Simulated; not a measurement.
# F5Ag2Cs2, PBE: a self-consistent calculation at fixed positions

Program: an electronic-structure code (development build), plane waves with its own PAW datasets. The cell is a crystal's, with a point defect. It was generated, and needn't be a real material.

## Input

Lengths are in Å, energies in eV and positions fractional. Keys for the starting density, mixing and convergence are left out.

```yaml
crystal:
  lattice:
    - [-3.274252, 3.28836, 4.27644]
    - [3.254725, -3.348171, 4.307122]
    - [3.237282, 3.311202, -4.321994]
  atoms:
    - { symbol: F, position: [0.723812, 0.224391, 0.946779] }
    - { symbol: F, position: [0.231535, 0.269427, 0.497617] }
    - { symbol: F, position: [0.260573, 0.761241, 0.037569] }
    - { symbol: Ag, position: [0.49855, 0.002374, 0.497381] }
    - { symbol: Ag, position: [0.992531, 0.50459, 0.503915] }
    - { symbol: Cs, position: [0.250891, 0.260983, 0.003418] }
    - { symbol: Cs, position: [0.755859, 0.751085, 0.000257] }
    - { symbol: F, position: [0.753745, 0.242789, 0.495548] }
    - { symbol: F, position: [0.256204, 0.748965, 0.509839] }
kpoints:
  mp_grid: { grid: [4, 4, 4], shift: [0.5, 0.0, 0.5] }
magnetization:
  spin_polarized: false
scf:
  occupations: { method: fermi_dirac }
  lower_state_search: "off"
hamiltonian:
  pseudopotentials: { kind: paw }
  xc: pbe
basis:
  ecutwfc: 420
```

## Result

- Free energy: -30566.8473 eV per cell, -3396.3164 eV per atom (its zero depends on the PAW datasets)
- Energy extrapolated to zero smearing: -30566.8065 eV per cell
- Valence electrons: 91
- k-points at the start of the run: 32
- Spin: not polarised

Electrons near each atom are the smooth valence density's integral over a sphere (radii in Å: F 0.96, Ag 1.40, Cs 1.40). The spheres may overlap, only waves up to 11 Å⁻¹ are summed, and the values aren't ionic charges.

| Atom | Electrons |
|---|---|
| F 1 | 6.66 |
| F 2 | 6.67 |
| F 3 | 6.66 |
| Ag 4 | 18.03 |
| Ag 5 | 17.93 |
| Cs 6 | 6.69 |
| Cs 7 | 6.69 |
| F 8 | 6.68 |
| F 9 | 6.66 |

Long-wave Fourier components of the smooth valence density, as its integral over the cell times exp(-iG·r), in electrons:

| h k l | d, Å | Re | Im |
|---|---|---|---|
| 0 1 -1 | 5.267 | -1.19 | 7.09 |
| 1 0 0 | 5.197 | -0.65 | -6.10 |
| 1 0 -1 | 5.189 | 1.38 | 5.38 |
| 0 1 0 | 5.166 | 0.57 | -6.29 |
| 1 -1 0 | 4.654 | -39.8 | 0.83 |
| 0 0 1 | 4.602 | -27.3 | 0.73 |
| 1 1 -1 | 4.291 | 26.6 | 1.08 |
| 1 -1 1 | 3.299 | 28.7 | -1.62 |
| 1 -1 -1 | 3.246 | 28.2 | 0.39 |
| 0 2 -1 | 3.165 | -27.2 | 0.32 |
| 1 1 -2 | 3.159 | -16.4 | 0.35 |
| 2 0 -1 | 3.145 | -26.9 | -1.21 |
| 1 1 0 | 3.118 | -15.9 | 1.22 |
| 1 -2 1 | 2.803 | 3.19 | -5.40 |

This state isn't known to be the ground state.
